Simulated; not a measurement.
# O6La2V2, PBE +U: a self-consistent calculation at fixed positions

Program: an electronic-structure code (development build), plane waves with its own PAW datasets. The cell is a slab in vacuum. It was generated, and needn't be a real material.

## Input

Lengths are in Å, energies in eV and positions fractional. Keys for the starting density, mixing and convergence are left out.

```yaml
crystal:
  lattice:
    - [3.984757, 0.0, 0.0]
    - [0.252376, -5.440174, 0.0]
    - [0.0, 0.0, 14.407272]
  atoms:
    - { symbol: O, position: [0.989232, 0.124542, 0.132058] }
    - { symbol: O, position: [0.975644, 0.631991, 0.319741] }
    - { symbol: O, position: [0.500497, 0.358662, 0.038747] }
    - { symbol: O, position: [0.507844, 0.870211, 0.223424] }
    - { symbol: O, position: [0.505637, 0.865448, 0.038573] }
    - { symbol: O, position: [0.489473, 0.383785, 0.226565] }
    - { symbol: La, position: [0.015981, 0.622551, 0.146096] }
    - { symbol: La, position: [0.981277, 0.137685, 0.32546] }
    - { symbol: V, position: [0.507587, 0.134948, 0.138314] }
    - { symbol: V, position: [0.49214, 0.637758, 0.324909] }
kpoints:
  mp_grid: { grid: [5, 4, 1], shift: [0.5, 0.5, 0.0] }
magnetization:
  spin_polarized: false
scf:
  occupations: { method: fermi_dirac }
  lower_state_search: "off"
hamiltonian:
  pseudopotentials: { kind: paw }
  xc: pbe
  hubbard:
    projectors: all-electron-ortho-atomic
    sites: [{ species: V, l: d, u_eff: 1.77 }]
basis:
  ecutwfc: 420
```

## Result

- Free energy: -21730.8355 eV per cell, -2173.0836 eV per atom (its zero depends on the PAW datasets)
- Energy extrapolated to zero smearing: -21730.7005 eV per cell
- Valence electrons: 84
- k-points at the start of the run: 10
- Spin: not polarised

Electrons near each atom are the smooth valence density's integral over a sphere (radii in Å: O 0.95, La 1.40, V 1.40). The spheres may overlap, only waves up to 11 Å⁻¹ are summed, and the values aren't ionic charges.

| Atom | Electrons |
|---|---|
| O 1 | 5.65 |
| O 2 | 5.69 |
| O 3 | 5.46 |
| O 4 | 5.74 |
| O 5 | 5.41 |
| O 6 | 5.76 |
| La 7 | 8.13 |
| La 8 | 8.16 |
| V 9 | 13.39 |
| V 10 | 12.68 |

Eigenvalues of the Hubbard occupation matrices (for one spin):

- V 9 3d: 0.28 0.31 0.33 0.34 0.40
- V 10 3d: 0.19 0.26 0.41 0.45 0.48

Long-wave Fourier components of the smooth valence density, as its integral over the cell times exp(-iG·r), in electrons:

| h k l | d, Å | Re | Im |
|---|---|---|---|
| 0 0 1 | 14.407 | 19.1 | -62.7 |
| 0 0 2 | 7.204 | -21.3 | -13.5 |
| 0 1 0 | 5.440 | -0.29 | 0.05 |
| 0 1 1 | 5.089 | 8.17 | -6.09 |
| 0 1 -1 | 5.089 | 5.46 | -9.15 |
| 0 0 3 | 4.802 | 6.20 | -4.56 |
| 0 1 2 | 4.341 | -7.81 | -14.7 |
| 0 1 -2 | 4.341 | 16.0 | 6.45 |
| 1 0 0 | 3.981 | -18.3 | 1.29 |
| 1 0 1 | 3.837 | -10.0 | 10.6 |
| 1 0 -1 | 3.837 | -11.9 | -10.6 |
| 0 0 4 | 3.602 | -10.1 | -14.5 |
| 0 1 3 | 3.600 | -16.2 | 5.76 |
| 0 1 -3 | 3.600 | -4.21 | 17.0 |

This state isn't known to be the ground state.
